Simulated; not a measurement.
# CrHf7O16, PBE: a self-consistent calculation at fixed positions

Program: an electronic-structure code (development build), plane waves with its own PAW datasets. The cell is a crystal's, with a point defect. It was generated, and needn't be a real material.

## Input

Lengths are in Å, energies in eV and positions fractional. Keys for the starting density, mixing and convergence are left out.

```yaml
crystal:
  lattice:
    - [0.0, 5.0699066, 5.0699066]
    - [5.0699066, 0.0, 5.0699066]
    - [5.0699066, 5.0699066, 0.0]
  atoms:
    - { symbol: Cr, position: [0.0, 0.0, 0.0], spin: 1.0 }
    - { symbol: Hf, position: [0.0, 0.0, 0.5] }
    - { symbol: Hf, position: [0.0, 0.5, 0.0] }
    - { symbol: Hf, position: [0.0, 0.5, 0.5] }
    - { symbol: Hf, position: [0.5, 0.0, 0.0] }
    - { symbol: Hf, position: [0.5, 0.0, 0.5] }
    - { symbol: Hf, position: [0.5, 0.5, 0.0] }
    - { symbol: Hf, position: [0.5, 0.5, 0.5] }
    - { symbol: O, position: [0.128439363, 0.128439363, 0.128439363] }
    - { symbol: O, position: [0.128439363, 0.128439363, 0.61468191] }
    - { symbol: O, position: [0.128439363, 0.61468191, 0.128439363] }
    - { symbol: O, position: [0.125, 0.625, 0.625] }
    - { symbol: O, position: [0.61468191, 0.128439363, 0.128439363] }
    - { symbol: O, position: [0.625, 0.125, 0.625] }
    - { symbol: O, position: [0.625, 0.625, 0.125] }
    - { symbol: O, position: [0.625, 0.625, 0.625] }
    - { symbol: O, position: [0.375, 0.375, 0.375] }
    - { symbol: O, position: [0.375, 0.375, 0.875] }
    - { symbol: O, position: [0.375, 0.875, 0.375] }
    - { symbol: O, position: [0.38531809, 0.871560637, 0.871560637] }
    - { symbol: O, position: [0.875, 0.375, 0.375] }
    - { symbol: O, position: [0.871560637, 0.38531809, 0.871560637] }
    - { symbol: O, position: [0.871560637, 0.871560637, 0.38531809] }
    - { symbol: O, position: [0.871560637, 0.871560637, 0.871560637] }
kpoints:
  mp_grid: { grid: [3, 3, 3], shift: [0.0, 0.0, 0.0] }
magnetization:
  spin_polarized: true
scf:
  occupations: { method: fermi_dirac, width: 0.023 }
hamiltonian:
  pseudopotentials: { kind: paw }
  xc: pbe
basis:
  ecutwfc: 420
total_charge: 1
```

## Result

- Free energy: -122555.6482 eV per cell, -5106.4853 eV per atom (its zero depends on the PAW datasets)
- Energy extrapolated to zero smearing: -122555.6448 eV per cell
- Valence electrons: 291
- k-points at the start of the run: 4
- Spin: collinear

Electrons near each atom are the smooth valence density's integral over a sphere (radii in Å: Cr 1.40, Hf 1.40, O 0.95). The spheres may overlap, only waves up to 11 Å⁻¹ are summed, and the values aren't ionic charges. The spin moments are the program's own, from other spheres that don't overlap.

| Atom | Electrons | Spin moment, μB |
|---|---|---|
| Cr 1 | 12.85 | 2.21 |
| Hf 2 | 24.15 | 0.00 |
| Hf 3 | 24.15 | 0.00 |
| Hf 4 | 24.15 | 0.00 |
| Hf 5 | 24.15 | 0.00 |
| Hf 6 | 24.15 | 0.00 |
| Hf 7 | 24.15 | 0.00 |
| Hf 8 | 24.11 | 0.00 |
| O 9 | 5.73 | -0.06 |
| O 10 | 5.73 | -0.06 |
| O 11 | 5.73 | -0.06 |
| O 12 | 5.79 | -0.02 |
| O 13 | 5.73 | -0.06 |
| O 14 | 5.79 | -0.02 |
| O 15 | 5.79 | -0.02 |
| O 16 | 5.79 | -0.02 |
| O 17 | 5.79 | -0.02 |
| O 18 | 5.79 | -0.02 |
| O 19 | 5.79 | -0.02 |
| O 20 | 5.73 | -0.06 |
| O 21 | 5.79 | -0.02 |
| O 22 | 5.73 | -0.06 |
| O 23 | 5.73 | -0.06 |
| O 24 | 5.73 | -0.06 |

Long-wave Fourier components of the smooth valence density, as its integral over the cell times exp(-iG·r), in electrons:

| h k l | d, Å | Re | Im |
|---|---|---|---|
| 0 0 1 | 5.854 | -11.7 | 0.00 |
| 0 1 0 | 5.854 | -11.7 | 0.00 |
| 1 0 0 | 5.854 | -11.7 | 0.00 |
| 1 1 1 | 5.854 | -11.7 | 0.00 |
| 0 1 1 | 5.070 | -12.1 | 0.00 |
| 1 0 1 | 5.070 | -12.1 | 0.00 |
| 1 1 0 | 5.070 | -12.1 | 0.00 |
| 0 1 -1 | 3.585 | -8.96 | 0.00 |
| 1 0 -1 | 3.585 | -8.96 | 0.00 |
| 1 1 2 | 3.585 | -8.96 | 0.00 |
| 1 2 1 | 3.585 | -8.96 | 0.00 |
| 1 -1 0 | 3.585 | -8.96 | 0.00 |
| 2 1 1 | 3.585 | -8.96 | 0.00 |
| 0 1 2 | 3.057 | -8.40 | 0.00 |

This state isn't known to be the ground state.
